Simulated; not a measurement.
# GaSe2Pb, PBE: a self-consistent calculation at fixed positions

Program: an electronic-structure code (development build), plane waves with its own PAW datasets. The cell is a known structure type with other elements put in, at an estimated volume. It was generated, and needn't be a real material.

## Input

Lengths are in Å, energies in eV and positions fractional. Keys for the starting density, mixing and convergence are left out.

```yaml
crystal:
  lattice:
    - [3.450936, 0.0, 0.0]
    - [-1.725468, 2.988601, 0.0]
    - [0.0, 0.0, 9.379723]
  atoms:
    - { symbol: Ga, position: [0.3333, 0.6667, 0.5] }
    - { symbol: Se, position: [0.0, 0.0, 0.31] }
    - { symbol: Se, position: [0.0, 0.0, 0.69] }
    - { symbol: Pb, position: [0.0, 0.0, 0.0] }
kpoints:
  mp_grid: { grid: [6, 6, 2], shift: [0.0, 0.0, 0.0] }
magnetization:
  spin_polarized: false
scf:
  occupations: { method: fermi_dirac }
  lower_state_search: "off"
hamiltonian:
  pseudopotentials: { kind: paw }
  xc: pbe
basis:
  ecutwfc: 420
```

## Result

- Free energy: -26627.8733 eV per cell, -6656.9683 eV per atom (its zero depends on the PAW datasets)
- Energy extrapolated to zero smearing: -26627.8491 eV per cell
- Valence electrons: 59
- k-points at the start of the run: 26
- Spin: not polarised

Electrons near each atom are the smooth valence density's integral over a sphere (radii in Å: Ga 1.40, Se 1.40, Pb 1.40). The spheres may overlap, only waves up to 11 Å⁻¹ are summed, and the values aren't ionic charges.

| Atom | Electrons |
|---|---|
| Ga 1 | 11.89 |
| Se 2 | 14.96 |
| Se 3 | 14.96 |
| Pb 4 | 11.94 |

Long-wave Fourier components of the smooth valence density, as its integral over the cell times exp(-iG·r), in electrons:

| h k l | d, Å | Re | Im |
|---|---|---|---|
| 0 0 1 | 9.380 | -10.7 | 0.00 |
| 0 0 2 | 4.690 | 1.68 | 0.00 |
| 0 0 3 | 3.127 | 18.9 | 0.00 |
| 1 0 0 | 2.989 | 24.6 | -7.81 |
| 0 1 0 | 2.989 | 24.6 | 7.81 |
| 1 -1 0 | 2.989 | 24.6 | 7.81 |
| 0 1 1 | 2.848 | 3.65 | -7.61 |
| 0 1 -1 | 2.848 | 3.65 | -7.61 |
| 1 0 1 | 2.848 | 3.65 | 7.61 |
| 1 0 -1 | 2.848 | 3.65 | 7.61 |
| 1 -1 1 | 2.848 | 3.65 | -7.60 |
| 1 -1 -1 | 2.848 | 3.65 | -7.60 |
| 1 0 2 | 2.520 | -11.9 | -7.07 |
| 1 0 -2 | 2.520 | -11.9 | -7.07 |

This state isn't known to be the ground state.
